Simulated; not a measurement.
# GaTa4Te8, PBE: a self-consistent calculation at fixed positions

Program: an electronic-structure code (development build), plane waves with its own PAW datasets. The cell is a known structure type with other elements put in, then strained and with its atoms displaced. It was generated, and needn't be a real material.

## Input

Lengths are in Å, energies in eV and positions fractional. Keys for the starting density, mixing and convergence are left out.

```yaml
crystal:
  lattice:
    - [0.210607, 5.515276, 5.439179]
    - [5.556749, -0.000402, 5.650189]
    - [5.490622, 5.660159, 0.065724]
  atoms:
    - { symbol: Ga, position: [0.997491, 0.984013, 0.01941] }
    - { symbol: Ta, position: [0.605882, 0.592887, 0.600676] }
    - { symbol: Ta, position: [0.179799, 0.594286, 0.611525] }
    - { symbol: Ta, position: [0.602752, 0.603514, 0.18708] }
    - { symbol: Ta, position: [0.604303, 0.193307, 0.599821] }
    - { symbol: Te, position: [0.37224, 0.36352, 0.357102] }
    - { symbol: Te, position: [0.905027, 0.366845, 0.353005] }
    - { symbol: Te, position: [0.359082, 0.36508, 0.917552] }
    - { symbol: Te, position: [0.366147, 0.895573, 0.359559] }
    - { symbol: Te, position: [0.853574, 0.864095, 0.867367] }
    - { symbol: Te, position: [0.400765, 0.863625, 0.849239] }
    - { symbol: Te, position: [0.874691, 0.853696, 0.415105] }
    - { symbol: Te, position: [0.859414, 0.395796, 0.871874] }
kpoints:
  mp_grid: { grid: [3, 3, 3], shift: [0.5, 0.5, 0.5] }
magnetization:
  spin_polarized: false
scf:
  occupations: { method: fermi_dirac, width: 0.0394 }
  lower_state_search: "off"
hamiltonian:
  pseudopotentials: { kind: paw }
  xc: pbe
basis:
  ecutwfc: 420
```

## Result

- Free energy: -99354.7730 eV per cell, -7642.6748 eV per atom (its zero depends on the PAW datasets)
- Energy extrapolated to zero smearing: -99354.7533 eV per cell
- Valence electrons: 193
- k-points at the start of the run: 14
- Spin: not polarised

Electrons near each atom are the smooth valence density's integral over a sphere (radii in Å: Ga 1.40, Ta 1.40, Te 1.40). The spheres may overlap, only waves up to 11 Å⁻¹ are summed, and the values aren't ionic charges.

| Atom | Electrons |
|---|---|
| Ga 1 | 12.17 |
| Ta 2 | 11.23 |
| Ta 3 | 11.22 |
| Ta 4 | 11.30 |
| Ta 5 | 11.21 |
| Te 6 | 14.33 |
| Te 7 | 14.41 |
| Te 8 | 14.29 |
| Te 9 | 14.34 |
| Te 10 | 14.23 |
| Te 11 | 14.25 |
| Te 12 | 14.27 |
| Te 13 | 14.23 |

Long-wave Fourier components of the smooth valence density, as its integral over the cell times exp(-iG·r), in electrons:

| h k l | d, Å | Re | Im |
|---|---|---|---|
| 1 1 1 | 6.464 | -10.8 | -10.6 |
| 0 1 0 | 6.462 | -12.6 | 10.5 |
| 0 0 1 | 6.354 | -8.93 | 7.11 |
| 1 0 0 | 6.137 | -10.0 | 10.3 |
| 1 0 1 | 5.585 | 8.47 | -0.99 |
| 1 1 0 | 5.505 | 9.79 | 1.26 |
| 0 1 1 | 5.412 | 7.47 | -0.36 |
| 0 1 -1 | 3.975 | 14.3 | -1.93 |
| 1 2 1 | 3.962 | 14.4 | -0.43 |
| 1 1 2 | 3.941 | 14.9 | 5.17 |
| 2 1 1 | 3.868 | 13.4 | -4.24 |
| 1 -1 0 | 3.835 | 13.4 | -1.94 |
| 1 0 -1 | 3.764 | 13.8 | 0.77 |
| 1 0 2 | 3.388 | 17.6 | 10.5 |

This state isn't known to be the ground state.
